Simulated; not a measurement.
# Au4Yb2Si3, r2SCAN: a self-consistent calculation at fixed positions

Program: an electronic-structure code (development build), plane waves with its own PAW datasets. The cell is a crystal's, with a point defect. It was generated, and needn't be a real material.

## Input

Lengths are in Å, energies in eV and positions fractional. Keys for the starting density, mixing and convergence are left out.

```yaml
crystal:
  lattice:
    - [-2.076453, 2.030035, 4.871822]
    - [4.157606, 0.008146, -0.00147]
    - [2.092745, 6.204609, -4.913715]
  atoms:
    - { symbol: Au, position: [0.084254, 0.239766, 0.661469] }
    - { symbol: Au, position: [0.637759, 0.319384, 0.139433] }
    - { symbol: Au, position: [0.314815, 0.799823, 0.858423] }
    - { symbol: Au, position: [0.838126, 0.730562, 0.394354] }
    - { symbol: Yb, position: [0.001468, 0.058695, 0.015941] }
    - { symbol: Yb, position: [0.534226, 0.004701, 0.499325] }
    - { symbol: Si, position: [0.034771, 0.328636, 0.273727] }
    - { symbol: Si, position: [0.59797, 0.444821, 0.795699] }
    - { symbol: Si, position: [0.925319, 0.681195, 0.687951] }
kpoints:
  mp_grid: { grid: [4, 5, 3], shift: [0.5, 0.5, 0.5] }
magnetization:
  spin_polarized: false
scf:
  occupations: { method: fermi_dirac }
  lower_state_search: standard
hamiltonian:
  pseudopotentials: { kind: paw }
  xc: r2scan
basis:
  ecutwfc: 500
```

## Result

- Free energy: -82182.9119 eV per cell, -9131.4347 eV per atom (its zero depends on the PAW datasets)
- Energy extrapolated to zero smearing: -82182.7822 eV per cell
- Valence electrons: 136
- k-points at the start of the run: 30
- Spin: not polarised

Electrons near each atom are the smooth valence density's integral over a sphere (radii in Å: Au 1.40, Yb 1.40, Si 1.40). The spheres may overlap, only waves up to 11 Å⁻¹ are summed, and the values aren't ionic charges.

| Atom | Electrons |
|---|---|
| Au 1 | 18.43 |
| Au 2 | 18.15 |
| Au 3 | 18.26 |
| Au 4 | 18.23 |
| Yb 5 | 22.13 |
| Yb 6 | 22.12 |
| Si 7 | 3.86 |
| Si 8 | 3.66 |
| Si 9 | 5.11 |

Long-wave Fourier components of the smooth valence density, as its integral over the cell times exp(-iG·r), in electrons:

| h k l | d, Å | Re | Im |
|---|---|---|---|
| 0 0 1 | 7.615 | -1.70 | 4.82 |
| 1 0 0 | 5.081 | 8.67 | 9.41 |
| 1 0 -1 | 4.881 | -17.9 | -17.4 |
| 1 -1 -1 | 3.826 | 31.0 | 3.09 |
| 0 1 0 | 3.824 | 30.1 | -7.23 |
| 0 0 2 | 3.807 | 23.8 | -2.43 |
| 1 0 1 | 3.780 | 42.9 | -6.10 |
| 0 1 1 | 3.648 | -4.34 | -3.49 |
| 1 -1 0 | 3.638 | -1.21 | 0.12 |
| 1 0 -2 | 3.542 | -7.10 | 14.2 |
| 1 -1 -2 | 3.235 | -3.83 | 12.0 |
| 0 1 -1 | 3.226 | 0.71 | -14.9 |
| 0 1 2 | 2.931 | -10.3 | 4.72 |
| 1 -1 1 | 2.920 | -7.58 | -8.46 |

This state isn't known to be the ground state.
